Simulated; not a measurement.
# S6PdTa2, a composed functional: a self-consistent calculation at fixed positions

Program: an electronic-structure code (development build), plane waves with its own PAW datasets. The cell is a slab in vacuum. It was generated, and needn't be a real material.

## Input

Lengths are in Å, energies in eV and positions fractional. Keys for the starting density, mixing and convergence are left out.

```yaml
crystal:
  lattice:
    - [6.082093, 0.0, 0.0]
    - [-0.039137, -10.201195, 0.0]
    - [0.0, 0.0, 14.094926]
  atoms:
    - { symbol: S, position: [0.742735, 0.711152, 0.055214] }
    - { symbol: S, position: [0.184773, 0.195593, 0.041882] }
    - { symbol: Pd, position: [0.898425, 0.902032, 0.13057] }
    - { symbol: S, position: [0.579306, 0.0003, 0.15681] }
    - { symbol: S, position: [0.198844, 0.773508, 0.138486] }
    - { symbol: Ta, position: [0.824638, 0.181386, 0.118791] }
    - { symbol: Ta, position: [0.949295, 0.575097, 0.168853] }
    - { symbol: S, position: [0.193962, 0.510619, 0.026033] }
    - { symbol: S, position: [0.760027, 0.401516, 0.067773] }
kpoints:
  mp_grid: { grid: [3, 2, 1], shift: [0.5, 0.5, 0.0] }
magnetization:
  spin_polarized: false
scf:
  occupations: { method: gaussian, width: 0.0218 }
  lower_state_search: "off"
hamiltonian:
  pseudopotentials: { kind: paw }
  xc:
    exchange: { pbe: { weight: 1.0, kappa: 0.782, mu: 0.1381 } }
    correlation: pbesol
basis:
  ecutwfc: 420
```

## Result

- Free energy: -31897.0874 eV per cell, -3544.1208 eV per atom (its zero depends on the PAW datasets)
- Energy extrapolated to zero smearing: -31897.0874 eV per cell
- Valence electrons: 80
- k-points at the start of the run: 3
- Spin: not polarised

Electrons near each atom are the smooth valence density's integral over a sphere (radii in Å: S 1.32, Pd 1.40, Ta 1.40). The spheres may overlap, only waves up to 11 Å⁻¹ are summed, and the values aren't ionic charges.

| Atom | Electrons |
|---|---|
| S 1 | 5.12 |
| S 2 | 5.03 |
| Pd 3 | 17.44 |
| S 4 | 5.35 |
| S 5 | 5.21 |
| Ta 6 | 10.94 |
| Ta 7 | 10.90 |
| S 8 | 4.94 |
| S 9 | 5.27 |

Long-wave Fourier components of the smooth valence density, as its integral over the cell times exp(-iG·r), in electrons:

| h k l | d, Å | Re | Im |
|---|---|---|---|
| 0 0 1 | 14.095 | 56.4 | -48.1 |
| 0 1 0 | 10.201 | 5.40 | 7.28 |
| 0 1 1 | 8.264 | 10.4 | -4.57 |
| 0 1 -1 | 8.264 | -5.34 | 9.43 |
| 0 0 2 | 7.048 | 7.96 | -58.4 |
| 1 0 0 | 6.082 | 28.5 | 20.4 |
| 0 1 2 | 5.798 | 2.56 | -16.4 |
| 0 1 -2 | 5.798 | -11.6 | 3.29 |
| 1 0 1 | 5.584 | 34.8 | -6.02 |
| 1 0 -1 | 5.584 | 3.13 | 32.1 |
| 1 -1 0 | 5.233 | -1.47 | 1.29 |
| 1 1 0 | 5.215 | -1.10 | 14.8 |
| 0 2 0 | 5.101 | 3.08 | -0.89 |
| 1 -1 1 | 4.906 | 0.63 | 6.50 |

This state isn't known to be the ground state.
